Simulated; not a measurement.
# Mn2Se2, PBE with spin-orbit coupling: a self-consistent calculation at fixed positions

Program: an electronic-structure code (development build), plane waves with its own PAW datasets. The cell is a known structure type with other elements put in, at an estimated volume. It was generated, and needn't be a real material.

## Input

Lengths are in Å, energies in eV and positions fractional. Keys for the starting density, mixing and convergence are left out.

```yaml
crystal:
  lattice:
    - [1.981154, 3.431458, 0.0]
    - [-1.981154, 3.431458, 0.0]
    - [0.0, 0.0, 6.500971]
  atoms:
    - { symbol: Mn, position: [0.33333, 0.33334, 0.0], spin: 4.5, spin_axis: [0.0, 0.0, 1.0] }
    - { symbol: Mn, position: [0.66666, 0.66667, 0.5], spin: -4.5, spin_axis: [0.0, 0.0, 1.0] }
    - { symbol: Se, position: [0.33333, 0.33334, 0.385] }
    - { symbol: Se, position: [0.66666, 0.66667, 0.885] }
kpoints:
  mp_grid: { grid: [5, 5, 3], shift: [0.0, 0.0, 0.0] }
magnetization:
  noncollinear: true
  spin_orbit: true
scf:
  occupations: { method: cold, width: 0.0101 }
hamiltonian:
  pseudopotentials: { kind: paw_fr }
  xc: pbe
basis:
  ecutwfc: 420
```

## Result

- Free energy: -18737.7468 eV per cell, -4684.4367 eV per atom (its zero depends on the PAW datasets)
- Energy extrapolated to zero smearing: -18737.7468 eV per cell
- Valence electrons: 62
- k-points at the start of the run: 14
- Spin: spinor wavefunctions
- Total spin moment of the cell: about (0.0, 0.0, 0.0) μB

Electrons near each atom are the smooth valence density's integral over a sphere (radii in Å: Mn 1.40, Se 1.40). The spheres may overlap, only waves up to 11 Å⁻¹ are summed, and the values aren't ionic charges. The spin moments are the program's own, under a smooth weight round each atom that overlaps its neighbours', so an atom can show some of a neighbour's spin and they needn't add up to the total.

| Atom | Electrons | Spin moment (x, y, z), μB |
|---|---|---|
| Mn 1 | 14.29 | 0.00, 0.00, 3.80 |
| Mn 2 | 14.29 | 0.00, 0.00, -3.80 |
| Se 3 | 15.30 | 0.00, 0.00, -0.12 |
| Se 4 | 15.30 | 0.00, 0.00, 0.12 |

Long-wave Fourier components of the smooth valence density, as its integral over the cell times exp(-iG·r), in electrons:

| h k l | d, Å | Re | Im |
|---|---|---|---|
| 1 1 0 | 3.432 | -23.0 | 0.00 |
| 0 1 0 | 3.432 | -23.0 | 0.00 |
| 1 0 0 | 3.432 | -23.0 | 0.00 |
| 0 0 2 | 3.251 | 24.5 | 22.8 |
| 0 1 1 | 3.035 | -12.6 | -3.73 |
| 0 1 -1 | 3.035 | 12.6 | -3.73 |
| 1 0 1 | 3.035 | -12.6 | -3.73 |
| 1 0 -1 | 3.035 | 12.6 | -3.73 |
| 1 1 1 | 3.035 | 12.6 | 3.73 |
| 1 1 -1 | 3.035 | -12.6 | 3.73 |
| 0 1 2 | 2.360 | -9.93 | -9.00 |
| 0 1 -2 | 2.360 | -9.93 | 9.00 |
| 1 0 2 | 2.360 | -9.93 | -9.00 |
| 1 0 -2 | 2.360 | -9.93 | 9.00 |

This state isn't known to be the ground state.
